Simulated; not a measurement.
# Ta2Te2O8, PBE: a self-consistent calculation at fixed positions

Program: an electronic-structure code (development build), plane waves with its own PAW datasets. The cell is a known structure type with other elements put in, at an estimated volume. It was generated, and needn't be a real material.

## Input

Lengths are in Å, energies in eV and positions fractional. Keys for the starting density, mixing and convergence are left out.

```yaml
crystal:
  lattice:
    - [0.0, 4.090221, 0.0]
    - [6.572409, -2.04511, 0.0]
    - [2.128518, 0.0, -6.653476]
  atoms:
    - { symbol: Ta, position: [0.1055, 0.211, 0.7673] }
    - { symbol: Ta, position: [0.8945, 0.789, 0.2327] }
    - { symbol: Te, position: [0.1996, 0.3992, 0.1824] }
    - { symbol: Te, position: [0.8004, 0.6008, 0.8176] }
    - { symbol: O, position: [0.141, 0.282, 0.474] }
    - { symbol: O, position: [0.859, 0.718, 0.526] }
    - { symbol: O, position: [0.262, 0.524, 0.86] }
    - { symbol: O, position: [0.738, 0.476, 0.14] }
    - { symbol: O, position: [0.058, 0.116, 0.134] }
    - { symbol: O, position: [0.942, 0.884, 0.866] }
    - { symbol: O, position: [0.64, 0.28, 0.8] }
    - { symbol: O, position: [0.36, 0.72, 0.2] }
kpoints:
  mp_grid: { grid: [5, 3, 3], shift: [0.5, 0.5, 0.5] }
magnetization:
  spin_polarized: false
scf:
  occupations: { method: fermi_dirac, width: 0.0132 }
  lower_state_search: "off"
hamiltonian:
  pseudopotentials: { kind: paw }
  xc: pbe
basis:
  ecutwfc: 420
```

## Result

- Free energy: -38359.6745 eV per cell, -3196.6395 eV per atom (its zero depends on the PAW datasets)
- Energy extrapolated to zero smearing: -38359.6711 eV per cell
- Valence electrons: 106
- k-points at the start of the run: 23
- Spin: not polarised

Electrons near each atom are the smooth valence density's integral over a sphere (radii in Å: Ta 1.40, Te 1.40, O 0.95). The spheres may overlap, only waves up to 11 Å⁻¹ are summed, and the values aren't ionic charges.

| Atom | Electrons |
|---|---|
| Ta 1 | 11.25 |
| Ta 2 | 11.25 |
| Te 3 | 14.59 |
| Te 4 | 14.59 |
| O 5 | 5.76 |
| O 6 | 5.76 |
| O 7 | 5.79 |
| O 8 | 5.79 |
| O 9 | 5.73 |
| O 10 | 5.73 |
| O 11 | 5.71 |
| O 12 | 5.71 |

Long-wave Fourier components of the smooth valence density, as its integral over the cell times exp(-iG·r), in electrons:

| h k l | d, Å | Re | Im |
|---|---|---|---|
| 0 0 1 | 6.654 | 20.8 | 0.00 |
| 0 1 0 | 6.260 | -23.8 | 0.00 |
| 0 1 1 | 5.465 | -0.79 | 0.00 |
| 0 1 -1 | 3.992 | -12.6 | 0.00 |
| 1 0 0 | 3.888 | 28.4 | 0.00 |
| 1 -1 0 | 3.888 | 28.4 | 0.00 |
| 1 0 1 | 3.504 | -10.8 | 0.00 |
| 1 -1 -1 | 3.504 | -10.8 | 0.00 |
| 0 1 2 | 3.398 | 2.76 | 0.00 |
| 0 0 2 | 3.327 | -28.5 | 0.00 |
| 0 2 1 | 3.238 | 29.4 | 0.00 |
| 1 0 -1 | 3.227 | 13.1 | 0.00 |
| 1 -1 1 | 3.227 | 13.1 | 0.00 |
| 0 2 0 | 3.130 | -13.4 | 0.00 |

This state isn't known to be the ground state.
